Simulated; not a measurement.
# Sb2AuEu2, PBE: a self-consistent calculation at fixed positions

Program: an electronic-structure code (development build), plane waves with its own PAW datasets. The cell is a crystal's, with a point defect. It was generated, and needn't be a real material.

## Input

Lengths are in Å, energies in eV and positions fractional. Keys for the starting density, mixing and convergence are left out.

```yaml
crystal:
  lattice:
    - [2.415192, 4.150527, -0.005149]
    - [-2.383604, 4.132289, -0.000808]
    - [-0.00789, -0.00625, 8.586557]
  atoms:
    - { symbol: Sb, position: [0.341926, 0.304743, 0.244076] }
    - { symbol: Sb, position: [0.67971, 0.643792, 0.798003] }
    - { symbol: Au, position: [0.330636, 0.302677, 0.767117] }
    - { symbol: Eu, position: [0.953495, 0.041059, 0.966627] }
    - { symbol: Eu, position: [0.053264, 0.966158, 0.499831] }
kpoints:
  mp_grid: { grid: [4, 4, 2], shift: [0.0, 0.5, 0.5] }
magnetization:
  spin_polarized: false
scf:
  occupations: { method: fermi_dirac }
  lower_state_search: "off"
hamiltonian:
  pseudopotentials: { kind: paw }
  xc: pbe
basis:
  ecutwfc: 420
```

## Result

- Free energy: -43641.0312 eV per cell, -8728.2062 eV per atom (its zero depends on the PAW datasets)
- Energy extrapolated to zero smearing: -43640.1293 eV per cell
- Valence electrons: 83
- k-points at the start of the run: 16
- Spin: not polarised

Electrons near each atom are the smooth valence density's integral over a sphere (radii in Å: Sb 1.40, Au 1.40, Eu 1.40). The spheres may overlap, only waves up to 11 Å⁻¹ are summed, and the values aren't ionic charges.

| Atom | Electrons |
|---|---|
| Sb 1 | 13.01 |
| Sb 2 | 13.25 |
| Au 3 | 17.88 |
| Eu 4 | 14.74 |
| Eu 5 | 14.60 |

Long-wave Fourier components of the smooth valence density, as its integral over the cell times exp(-iG·r), in electrons:

| h k l | d, Å | Re | Im |
|---|---|---|---|
| 0 0 1 | 8.586 | 6.27 | 20.2 |
| 0 0 2 | 4.293 | -11.6 | 13.8 |
| 1 0 0 | 4.166 | 5.09 | -12.6 |
| 1 1 0 | 4.141 | 2.61 | 8.69 |
| 0 1 0 | 4.138 | 8.11 | -16.1 |
| 1 0 -1 | 3.752 | 4.14 | 11.1 |
| 1 0 1 | 3.745 | -8.83 | 5.30 |
| 1 1 -1 | 3.732 | -9.71 | 5.25 |
| 0 1 1 | 3.729 | -6.94 | -9.33 |
| 1 1 1 | 3.728 | 4.21 | -4.53 |
| 0 1 -1 | 3.727 | 1.15 | 0.23 |
| 1 0 -2 | 2.993 | 35.0 | 9.23 |
| 1 0 2 | 2.986 | 26.8 | 10.9 |
| 1 1 -2 | 2.983 | 31.4 | -10.2 |

This state isn't known to be the ground state.
